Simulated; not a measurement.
# Si2Ag2Sr, r2SCAN: a self-consistent calculation at fixed positions

Program: an electronic-structure code (development build), plane waves with its own PAW datasets. The cell matches entry 7209362 of the Crystallography Open Database, at 1.036 times its volume per atom.

## Input

Lengths are in Å, energies in eV and positions fractional. Keys for the starting density, mixing and convergence are left out.

```yaml
crystal:
  lattice:
    - [0.0, 4.431221, 0.0]
    - [4.431221, 0.0, 0.0]
    - [2.215611, 2.215611, -5.301278]
  atoms:
    - { symbol: Si, position: [0.389, 0.389, 0.222] }
    - { symbol: Si, position: [0.611, 0.611, 0.778] }
    - { symbol: Ag, position: [0.75, 0.25, 0.5] }
    - { symbol: Ag, position: [0.25, 0.75, 0.5] }
    - { symbol: Sr, position: [0.0, 0.0, 0.0] }
kpoints:
  mp_grid: { grid: [5, 5, 4], shift: [0.5, 0.5, 0.0] }
magnetization:
  spin_polarized: false
scf:
  occupations: { method: gaussian, width: 0.0506 }
  lower_state_search: "off"
hamiltonian:
  pseudopotentials: { kind: paw }
  xc: r2scan
basis:
  ecutwfc: 500
```

## Result

- Free energy: -20042.6905 eV per cell, -4008.5381 eV per atom (its zero depends on the PAW datasets)
- Energy extrapolated to zero smearing: -20042.6893 eV per cell
- Valence electrons: 56
- k-points at the start of the run: 33
- Spin: not polarised

Electrons near each atom are the smooth valence density's integral over a sphere (radii in Å: Si 1.40, Ag 1.40, Sr 1.40). The spheres may overlap, only waves up to 11 Å⁻¹ are summed, and the values aren't ionic charges.

| Atom | Electrons |
|---|---|
| Si 1 | 3.34 |
| Si 2 | 3.34 |
| Ag 3 | 18.16 |
| Ag 4 | 18.16 |
| Sr 5 | 8.04 |

Long-wave Fourier components of the smooth valence density, as its integral over the cell times exp(-iG·r), in electrons:

| h k l | d, Å | Re | Im |
|---|---|---|---|
| 0 0 1 | 5.301 | -24.6 | 0.00 |
| 0 1 0 | 4.088 | 3.09 | 0.00 |
| 0 1 1 | 4.088 | 3.09 | 0.00 |
| 1 0 0 | 4.088 | 3.09 | 0.00 |
| 1 0 1 | 4.088 | 3.09 | 0.00 |
| 1 1 1 | 3.133 | -18.9 | 0.00 |
| 1 -1 0 | 3.133 | -18.9 | 0.00 |
| 0 1 -1 | 2.763 | 4.91 | 0.00 |
| 0 1 2 | 2.763 | 4.90 | 0.00 |
| 1 0 2 | 2.763 | 4.90 | 0.00 |
| 1 0 -1 | 2.763 | 4.91 | 0.00 |
| 1 1 0 | 2.697 | 27.5 | 0.00 |
| 1 -1 1 | 2.697 | 27.5 | 0.00 |
| 1 -1 -1 | 2.697 | 27.5 | 0.00 |

This state isn't known to be the ground state.
